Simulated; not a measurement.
# Au4Y5H, PBE: a self-consistent calculation at fixed positions

Program: an electronic-structure code (development build), plane waves with its own PAW datasets. The cell is a crystal's, with a point defect. It was generated, and needn't be a real material.

## Input

Lengths are in Å, energies in eV and positions fractional. Keys for the starting density, mixing and convergence are left out.

```yaml
crystal:
  lattice:
    - [7.702719, -0.141872, -0.040359]
    - [-0.141872, 7.679345, 0.089016]
    - [-0.019566, 0.043155, 3.719608]
  atoms:
    - { symbol: Au, position: [0.642022, 0.16202, 0.98203] }
    - { symbol: Au, position: [0.854463, 0.641013, 0.027119] }
    - { symbol: Au, position: [0.349062, 0.887265, 0.009141] }
    - { symbol: Au, position: [0.11935, 0.359778, 0.010358] }
    - { symbol: "Y", position: [0.992084, 0.992491, 0.043291] }
    - { symbol: "Y", position: [0.499693, 0.508438, 0.992453] }
    - { symbol: H, position: [0.174632, 0.640918, 0.506979] }
    - { symbol: "Y", position: [0.34546, 0.154096, 0.508977] }
    - { symbol: "Y", position: [0.845016, 0.331271, 0.49511] }
    - { symbol: "Y", position: [0.668182, 0.855557, 0.490744] }
kpoints:
  mp_grid: { grid: [3, 3, 5], shift: [0.5, 0.5, 0.5] }
magnetization:
  spin_polarized: false
scf:
  occupations: { method: fermi_dirac }
  lower_state_search: "off"
hamiltonian:
  pseudopotentials: { kind: paw }
  xc: pbe
total_charge: 1
basis:
  ecutwfc: 420
```

## Result

- Free energy: -71872.9202 eV per cell, -7187.2920 eV per atom (its zero depends on the PAW datasets)
- Energy extrapolated to zero smearing: -71872.7856 eV per cell
- Valence electrons: 131
- k-points at the start of the run: 23
- Spin: not polarised

Electrons near each atom are the smooth valence density's integral over a sphere (radii in Å: Au 1.40, Y 1.40, H 0.66). The spheres may overlap, only waves up to 11 Å⁻¹ are summed, and the values aren't ionic charges.

| Atom | Electrons |
|---|---|
| Au 1 | 18.09 |
| Au 2 | 17.91 |
| Au 3 | 17.90 |
| Au 4 | 17.89 |
| Y 5 | 8.93 |
| Y 6 | 8.84 |
| H 7 | 0.46 |
| Y 8 | 8.97 |
| Y 9 | 9.03 |
| Y 10 | 8.94 |

Long-wave Fourier components of the smooth valence density, as its integral over the cell times exp(-iG·r), in electrons:

| h k l | d, Å | Re | Im |
|---|---|---|---|
| 1 0 0 | 7.699 | -1.95 | 9.33 |
| 0 1 0 | 7.674 | 6.32 | -10.5 |
| 1 -1 0 | 5.537 | -13.5 | -4.22 |
| 1 1 0 | 5.338 | -21.3 | -8.48 |
| 2 0 0 | 3.849 | -5.70 | 5.88 |
| 0 2 0 | 3.837 | -4.11 | 6.40 |
| 0 0 1 | 3.719 | 47.0 | -4.06 |
| 2 -1 0 | 3.492 | 19.8 | 3.59 |
| 1 -2 0 | 3.486 | -24.6 | -13.8 |
| 2 1 0 | 3.391 | -29.3 | -0.82 |
| 1 2 0 | 3.385 | 22.6 | -2.84 |
| 0 1 1 | 3.377 | -0.28 | 3.02 |
| 1 0 -1 | 3.361 | 3.68 | 0.99 |
| 1 0 1 | 3.336 | 4.18 | -7.69 |

This state isn't known to be the ground state.
